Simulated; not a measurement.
# Mg2Na2As2, r2SCAN: a self-consistent calculation at fixed positions

Program: an electronic-structure code (development build), plane waves with its own PAW datasets. The cell is a known structure type with other elements put in, at an estimated volume. It was generated, and needn't be a real material.

## Input

Lengths are in Å, energies in eV and positions fractional. Keys for the starting density, mixing and convergence are left out.

```yaml
crystal:
  lattice:
    - [4.512621, 0.0, 0.0]
    - [0.0, 4.512621, 0.0]
    - [0.0, 0.0, 7.409504]
  atoms:
    - { symbol: Mg, position: [0.0, 0.0, 0.0] }
    - { symbol: Mg, position: [0.5, 0.5, 0.0] }
    - { symbol: Na, position: [0.5, 0.0, 0.63839] }
    - { symbol: Na, position: [0.0, 0.5, 0.36161] }
    - { symbol: As, position: [0.5, 0.0, 0.22429] }
    - { symbol: As, position: [0.0, 0.5, 0.77571] }
kpoints:
  mp_grid: { grid: [4, 4, 3], shift: [0.0, 0.0, 0.0] }
magnetization:
  spin_polarized: false
scf:
  occupations: { method: gaussian, width: 0.03 }
  lower_state_search: "off"
hamiltonian:
  pseudopotentials: { kind: paw }
  xc: r2scan
basis:
  ecutwfc: 500
```

## Result

- Free energy: -16563.6771 eV per cell, -2760.6128 eV per atom (its zero depends on the PAW datasets)
- Energy extrapolated to zero smearing: -16563.6771 eV per cell
- Valence electrons: 68
- k-points at the start of the run: 12
- Spin: not polarised

Electrons near each atom are the smooth valence density's integral over a sphere (radii in Å: Mg 1.40, Na 1.40, As 1.40). The spheres may overlap, only waves up to 11 Å⁻¹ are summed, and the values aren't ionic charges.

| Atom | Electrons |
|---|---|
| Mg 1 | 8.87 |
| Mg 2 | 8.87 |
| Na 3 | 8.18 |
| Na 4 | 8.18 |
| As 5 | 14.07 |
| As 6 | 14.07 |

Long-wave Fourier components of the smooth valence density, as its integral over the cell times exp(-iG·r), in electrons:

| h k l | d, Å | Re | Im |
|---|---|---|---|
| 0 0 1 | 7.410 | 12.2 | 0.00 |
| 0 1 1 | 3.854 | 0.00 | -12.1 |
| 0 1 -1 | 3.854 | 0.00 | 12.1 |
| 1 0 1 | 3.854 | 0.00 | 12.1 |
| 1 0 -1 | 3.854 | 0.00 | -12.1 |
| 0 0 2 | 3.705 | -8.84 | 0.00 |
| 1 1 0 | 3.191 | -20.1 | 0.00 |
| 1 -1 0 | 3.191 | -20.1 | 0.00 |
| 1 1 1 | 2.931 | 19.3 | 0.00 |
| 1 1 -1 | 2.931 | 19.3 | 0.00 |
| 1 -1 1 | 2.931 | 19.3 | 0.00 |
| 1 -1 -1 | 2.931 | 19.3 | 0.00 |
| 0 1 2 | 2.863 | 0.00 | -19.1 |
| 0 1 -2 | 2.863 | 0.00 | 19.1 |

This state isn't known to be the ground state.
